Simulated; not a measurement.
# LaRbO2, PBE with spin-orbit coupling: a self-consistent calculation at fixed positions

Program: an electronic-structure code (development build), plane waves with its own PAW datasets. The cell is strained, with displaced atoms. It was generated, and needn't be a real material.

## Input

Lengths are in Å, energies in eV and positions fractional. Keys for the starting density, mixing and convergence are left out.

```yaml
crystal:
  lattice:
    - [3.664407, 0.067896, -0.067715]
    - [-1.773404, 3.166373, 0.003861]
    - [-0.157763, -2.194191, 6.589827]
  atoms:
    - { symbol: La, position: [0.530383, 0.039344, 0.506195] }
    - { symbol: Rb, position: [0.006691, 0.048665, 0.98373] }
    - { symbol: O, position: [0.17147, 0.433719, 0.649955] }
    - { symbol: O, position: [0.802622, 0.522947, 0.317307] }
kpoints:
  mp_grid: { grid: [6, 6, 3], shift: [0.5, 0.5, 0.5] }
magnetization:
  noncollinear: true
  spin_orbit: true
scf:
  occupations: { method: fermi_dirac }
hamiltonian:
  pseudopotentials: { kind: paw_fr }
  xc: pbe
basis:
  ecutwfc: 420
```

## Result

- Free energy: -10662.8499 eV per cell, -2665.7125 eV per atom (its zero depends on the PAW datasets)
- Energy extrapolated to zero smearing: -10662.8499 eV per cell
- Valence electrons: 32
- k-points at the start of the run: 54
- Spin: spinor wavefunctions, with every site's spin moment under 0.01 μB

Electrons near each atom are the smooth valence density's integral over a sphere (radii in Å: La 1.40, Rb 1.40, O 0.95). The spheres may overlap, only waves up to 11 Å⁻¹ are summed, and the values aren't ionic charges.

| Atom | Electrons |
|---|---|
| La 1 | 8.50 |
| Rb 2 | 7.49 |
| O 3 | 5.73 |
| O 4 | 5.62 |

Long-wave Fourier components of the smooth valence density, as the integral over the cell of the density times exp(-iG·r), in electrons:

| h k l | d, Å | Re | Im |
|---|---|---|---|
| 0 0 1 | 6.566 | -7.17 | 0.42 |
| 0 0 2 | 3.283 | 4.44 | -0.44 |
| 0 1 -1 | 3.166 | 2.06 | -0.78 |
| 1 0 0 | 3.165 | 3.90 | 0.96 |
| 1 0 -1 | 3.105 | -0.76 | -1.09 |
| 1 -1 0 | 3.100 | -1.34 | 0.96 |
| 0 1 0 | 3.026 | -0.74 | -3.49 |
| 1 -1 1 | 2.963 | 0.63 | 1.19 |
| 0 1 -2 | 2.704 | 12.7 | -2.75 |
| 1 -1 -1 | 2.668 | 14.5 | -0.33 |
| 1 0 1 | 2.651 | 11.6 | 0.41 |
| 1 0 -2 | 2.548 | 4.89 | -1.07 |
| 0 1 1 | 2.462 | 5.75 | 1.49 |
| 1 -1 2 | 2.424 | 6.93 | 2.46 |

This state isn't known to be the ground state.
